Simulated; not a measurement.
# Ba2Ni2F8, a composed functional: a self-consistent calculation at fixed positions

Program: an electronic-structure code (development build), plane waves with its own PAW datasets. The cell is strained, with displaced atoms. It was generated, and needn't be a real material.

## Input

Lengths are in Å, energies in eV and positions fractional. Keys for the starting density, mixing and convergence are left out.

```yaml
crystal:
  lattice:
    - [4.189215, 0.031631, 0.042828]
    - [2.0395, -7.249772, -0.02286]
    - [-0.059806, -0.035486, -5.850336]
  atoms:
    - { symbol: Ba, position: [0.189852, 0.689738, 0.234873] }
    - { symbol: Ba, position: [0.864189, 0.28614, 0.709317] }
    - { symbol: Ni, position: [0.406295, 0.195736, 0.273699] }
    - { symbol: Ni, position: [0.6747, 0.805026, 0.789573] }
    - { symbol: F, position: [0.299633, 0.383147, 0.48711] }
    - { symbol: F, position: [0.729485, 0.609619, 0.004578] }
    - { symbol: F, position: [0.340906, 0.339095, 0.994991] }
    - { symbol: F, position: [0.705139, 0.665816, 0.484951] }
    - { symbol: F, position: [0.496395, 0.959571, 0.0807] }
    - { symbol: F, position: [0.501346, 0.041076, 0.601663] }
    - { symbol: F, position: [0.926441, 0.152058, 0.280376] }
    - { symbol: F, position: [0.116361, 0.845172, 0.792097] }
kpoints:
  mp_grid: { grid: [5, 3, 3], shift: [0.5, 0.5, 0.0] }
magnetization:
  spin_polarized: false
scf:
  occupations: { method: fermi_dirac }
  lower_state_search: "off"
hamiltonian:
  pseudopotentials: { kind: paw }
  xc:
    exchange: { pbe: { weight: 1.0, kappa: 0.747, mu: 0.1525 } }
    correlation: lda
basis:
  ecutwfc: 420
```

## Result

- Free energy: -30074.5201 eV per cell, -2506.2100 eV per atom (its zero depends on the PAW datasets)
- Energy extrapolated to zero smearing: -30074.4007 eV per cell
- Valence electrons: 112
- k-points at the start of the run: 23
- Spin: not polarised

Electrons near each atom are the smooth valence density's integral over a sphere (radii in Å: Ba 1.40, Ni 1.38, F 0.96). The spheres may overlap, only waves up to 11 Å⁻¹ are summed, and the values aren't ionic charges.

| Atom | Electrons |
|---|---|
| Ba 1 | 7.39 |
| Ba 2 | 7.35 |
| Ni 3 | 17.70 |
| Ni 4 | 17.64 |
| F 5 | 6.77 |
| F 6 | 6.75 |
| F 7 | 6.72 |
| F 8 | 6.73 |
| F 9 | 6.68 |
| F 10 | 6.69 |
| F 11 | 6.68 |
| F 12 | 6.68 |

Long-wave Fourier components of the smooth valence density, as its integral over the cell times exp(-iG·r), in electrons:

| h k l | d, Å | Re | Im |
|---|---|---|---|
| 0 1 0 | 7.265 | 10.2 | -0.44 |
| 0 0 1 | 5.849 | 1.50 | -1.07 |
| 0 1 1 | 4.583 | -24.6 | 12.4 |
| 0 1 -1 | 4.530 | 26.5 | 8.09 |
| 1 0 0 | 4.040 | -23.9 | 3.63 |
| 1 1 0 | 4.008 | -33.2 | 6.42 |
| 0 2 0 | 3.632 | -27.6 | -0.94 |
| 1 0 -1 | 3.361 | 19.1 | -2.92 |
| 1 1 -1 | 3.332 | -11.3 | -0.36 |
| 1 0 1 | 3.289 | -21.0 | 7.30 |
| 1 1 1 | 3.282 | 8.80 | -5.64 |
| 1 -1 0 | 3.192 | 15.0 | -4.12 |
| 1 2 0 | 3.145 | 8.80 | -2.97 |
| 0 2 1 | 3.102 | -28.1 | 8.92 |

This state isn't known to be the ground state.
